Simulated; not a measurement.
# Na3I4, r2SCAN: a self-consistent calculation at fixed positions

Program: an electronic-structure code (development build), plane waves with its own PAW datasets. The cell is a crystal's, with a point defect. It was generated, and needn't be a real material.

## Input

Lengths are in Å, energies in eV and positions fractional. Keys for the starting density, mixing and convergence are left out.

```yaml
crystal:
  lattice:
    - [-6.39873, 3.160135, 3.26766]
    - [3.197334, -3.088078, 6.4592]
    - [3.312903, 3.326022, 0.061188]
  atoms:
    - { symbol: Na, position: [0.964879, 0.02163, 0.021965] }
    - { symbol: Na, position: [0.448075, 0.781562, 0.140513] }
    - { symbol: Na, position: [0.50234, 0.286833, 0.738992] }
    - { symbol: I, position: [0.198886, 0.356108, 0.110509] }
    - { symbol: I, position: [0.228263, 0.931732, 0.634295] }
    - { symbol: I, position: [0.745788, 0.177657, 0.396482] }
    - { symbol: I, position: [0.712802, 0.654361, 0.867109] }
kpoints:
  mp_grid: { grid: [3, 3, 4], shift: [0.5, 0.0, 0.5] }
magnetization:
  spin_polarized: false
scf:
  occupations: { method: fermi_dirac }
  lower_state_search: "off"
hamiltonian:
  pseudopotentials: { kind: paw }
  xc: r2scan
basis:
  ecutwfc: 500
```

## Result

- Free energy: -34585.5589 eV per cell, -4940.7941 eV per atom (its zero depends on the PAW datasets)
- Energy extrapolated to zero smearing: -34585.4381 eV per cell
- Valence electrons: 95
- k-points at the start of the run: 18
- Spin: not polarised

Electrons near each atom are the smooth valence density's integral over a sphere (radii in Å: Na 1.40, I 1.40). The spheres may overlap, only waves up to 11 Å⁻¹ are summed, and the values aren't ionic charges.

| Atom | Electrons |
|---|---|
| Na 1 | 8.22 |
| Na 2 | 8.19 |
| Na 3 | 8.19 |
| I 4 | 15.05 |
| I 5 | 15.12 |
| I 6 | 15.09 |
| I 7 | 15.08 |

Long-wave Fourier components of the smooth valence density, as its integral over the cell times exp(-iG·r), in electrons:

| h k l | d, Å | Re | Im |
|---|---|---|---|
| 0 1 0 | 7.752 | 10.5 | -7.99 |
| 1 0 0 | 7.441 | -5.02 | -0.18 |
| 1 -1 0 | 5.818 | 9.36 | 0.88 |
| 1 1 0 | 5.009 | 7.87 | -10.4 |
| 0 0 1 | 4.499 | 11.4 | 3.93 |
| 1 0 -1 | 4.453 | 4.93 | 3.69 |
| 1 -1 -1 | 3.975 | -5.46 | 4.03 |
| 0 1 -1 | 3.933 | -2.20 | 7.78 |
| 0 2 0 | 3.876 | -12.9 | 4.10 |
| 0 1 1 | 3.852 | -25.5 | 9.77 |
| 1 1 -1 | 3.757 | -27.0 | -4.67 |
| 2 0 0 | 3.720 | -24.2 | -9.19 |
| 1 -2 0 | 3.668 | -20.4 | -12.9 |
| 2 -1 0 | 3.567 | 6.49 | 5.74 |

This state isn't known to be the ground state.
